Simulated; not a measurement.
# ZnFeF4, PBE0: a self-consistent calculation at fixed positions

Program: an electronic-structure code (development build), plane waves with its own PAW datasets. The cell is a known structure type with other elements put in, at an estimated volume. It was generated, and needn't be a real material.

## Input

Lengths are in Å, energies in eV and positions fractional. Keys for the starting density, mixing and convergence are left out.

```yaml
crystal:
  lattice:
    - [3.32081648, 0.0, 0.0]
    - [0.0, 3.32081648, 0.0]
    - [0.0, 0.0, 5.85972274]
  atoms:
    - { symbol: Zn, position: [0.0, 0.0, 0.0] }
    - { symbol: Fe, position: [0.5, 0.5, 0.5], spin: 4.0 }
    - { symbol: F, position: [0.5, 0.0, 0.5] }
    - { symbol: F, position: [0.0, 0.5, 0.5] }
    - { symbol: F, position: [0.5, 0.5, 0.215] }
    - { symbol: F, position: [0.5, 0.5, 0.785] }
kpoints:
  mp_grid: { grid: [5, 5, 3], shift: [0, 0, 0] }
magnetization:
  spin_polarized: true
scf:
  occupations: { method: gaussian, width: 0.2594 }
hamiltonian:
  pseudopotentials: { kind: paw }
  xc: pbe0
basis:
  ecutwfc: 420
```

## Result

- Free energy: -11027.0301 eV per cell, -1837.8383 eV per atom (its zero depends on the PAW datasets)
- Energy extrapolated to zero smearing: -11027.0264 eV per cell
- Valence electrons: 56
- k-points at the start of the run: 12
- Spin: collinear
- Total spin moment of the cell: about 0.7 μB

Electrons near each atom are the smooth valence density's integral over a sphere (radii in Å: Zn 1.40, Fe 1.40, F 0.96). The spheres may overlap, only waves up to 11 Å⁻¹ are summed, and the values aren't ionic charges. The spin moments are the program's own, from other spheres that don't overlap.

| Atom | Electrons | Spin moment, μB |
|---|---|---|
| Zn 1 | 10.61 | -0.12 |
| Fe 2 | 21.01 | 0.77 |
| F 3 | 7.05 | 0.02 |
| F 4 | 7.05 | 0.02 |
| F 5 | 6.85 | -0.01 |
| F 6 | 6.85 | -0.01 |

Long-wave Fourier components of the smooth valence density, as its integral over the cell times exp(-iG·r), in electrons:

| h k l | d, Å | Re | Im |
|---|---|---|---|
| 0 0 1 | 5.860 | -14.0 | 0.00 |
| 0 1 0 | 3.321 | -14.6 | 0.00 |
| 1 0 0 | 3.321 | -14.6 | 0.00 |
| 0 0 2 | 2.930 | 20.5 | 0.00 |
| 0 1 1 | 2.889 | 16.8 | 0.00 |
| 0 1 -1 | 2.889 | 16.9 | 0.00 |
| 1 0 1 | 2.889 | 16.8 | 0.00 |
| 1 0 -1 | 2.889 | 16.9 | 0.00 |
| 1 1 0 | 2.348 | 16.9 | 0.00 |
| 1 -1 0 | 2.348 | 16.8 | 0.00 |
| 0 1 2 | 2.197 | 5.90 | 0.00 |
| 0 1 -2 | 2.197 | 5.84 | 0.00 |
| 1 0 2 | 2.197 | 5.90 | 0.00 |
| 1 0 -2 | 2.197 | 5.84 | 0.00 |

This state isn't known to be the ground state. A hybrid can settle in a wrong state on a partly filled d or f shell, so these values are doubtful.
